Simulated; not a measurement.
# W4La2, HSE06: a self-consistent calculation at fixed positions

Program: an electronic-structure code (development build), plane waves with its own PAW datasets. The cell is a known structure type with other elements put in, at an estimated volume. It was generated, and needn't be a real material.

## Input

Lengths are in Å, energies in eV and positions fractional. Keys for the starting density, mixing and convergence are left out.

```yaml
crystal:
  lattice:
    - [0.0, 4.182235, 4.182235]
    - [4.182235, 0.0, 4.182235]
    - [4.182235, 4.182235, 0.0]
  atoms:
    - { symbol: W, position: [0.625, 0.625, 0.625] }
    - { symbol: W, position: [0.125, 0.625, 0.625] }
    - { symbol: W, position: [0.625, 0.625, 0.125] }
    - { symbol: W, position: [0.625, 0.125, 0.625] }
    - { symbol: La, position: [0.0, 0.0, 0.0] }
    - { symbol: La, position: [0.25, 0.25, 0.25] }
kpoints:
  mp_grid: { grid: [2, 2, 2], shift: [0, 0, 0] }
magnetization:
  spin_polarized: false
scf:
  occupations: { method: fermi_dirac, width: 0.0577 }
hamiltonian:
  pseudopotentials: { kind: paw }
  xc: hse06
basis:
  ecutwfc: 420
```

## Result

The hybrid ran on the mesh above. Its free energy and density were then corrected to a 4×4×4 mesh, by adding the change that a PBE run showed between the two meshes.

- Free energy: -54047.5347 eV per cell, -9007.9225 eV per atom (its zero depends on the PAW datasets)
- Valence electrons: 78
- k-points at the start of the run: 3
- Spin: not polarised

Electrons near each atom are the smooth valence density's integral over a sphere (radii in Å: W 1.40, La 1.40). The spheres may overlap, only waves up to 11 Å⁻¹ are summed, and the values aren't ionic charges.

| Atom | Electrons |
|---|---|
| W 1 | 12.15 |
| W 2 | 12.15 |
| W 3 | 12.15 |
| W 4 | 12.15 |
| La 5 | 8.21 |
| La 6 | 8.21 |

Long-wave Fourier components of the smooth valence density, as its integral over the cell times exp(-iG·r), in electrons:

| h k l | d, Å | Re | Im |
|---|---|---|---|
| 0 0 1 | 4.829 | -8.01 | 8.01 |
| 0 1 0 | 4.829 | -8.01 | 8.01 |
| 1 0 0 | 4.829 | -8.01 | 8.01 |
| 1 1 1 | 4.829 | -8.01 | -8.01 |
| 0 1 -1 | 2.957 | 7.71 | 0.00 |
| 1 0 -1 | 2.957 | 7.71 | 0.00 |
| 1 1 2 | 2.957 | 7.71 | 0.00 |
| 1 -1 0 | 2.957 | 7.71 | 0.00 |
| 1 2 1 | 2.957 | 7.71 | 0.00 |
| 2 1 1 | 2.957 | 7.71 | 0.00 |
| 0 1 2 | 2.522 | 10.9 | 10.9 |
| 0 2 1 | 2.522 | 10.9 | 10.9 |
| 1 0 2 | 2.522 | 10.9 | 10.9 |
| 1 1 -1 | 2.522 | 10.9 | -10.9 |

This state isn't known to be the ground state.
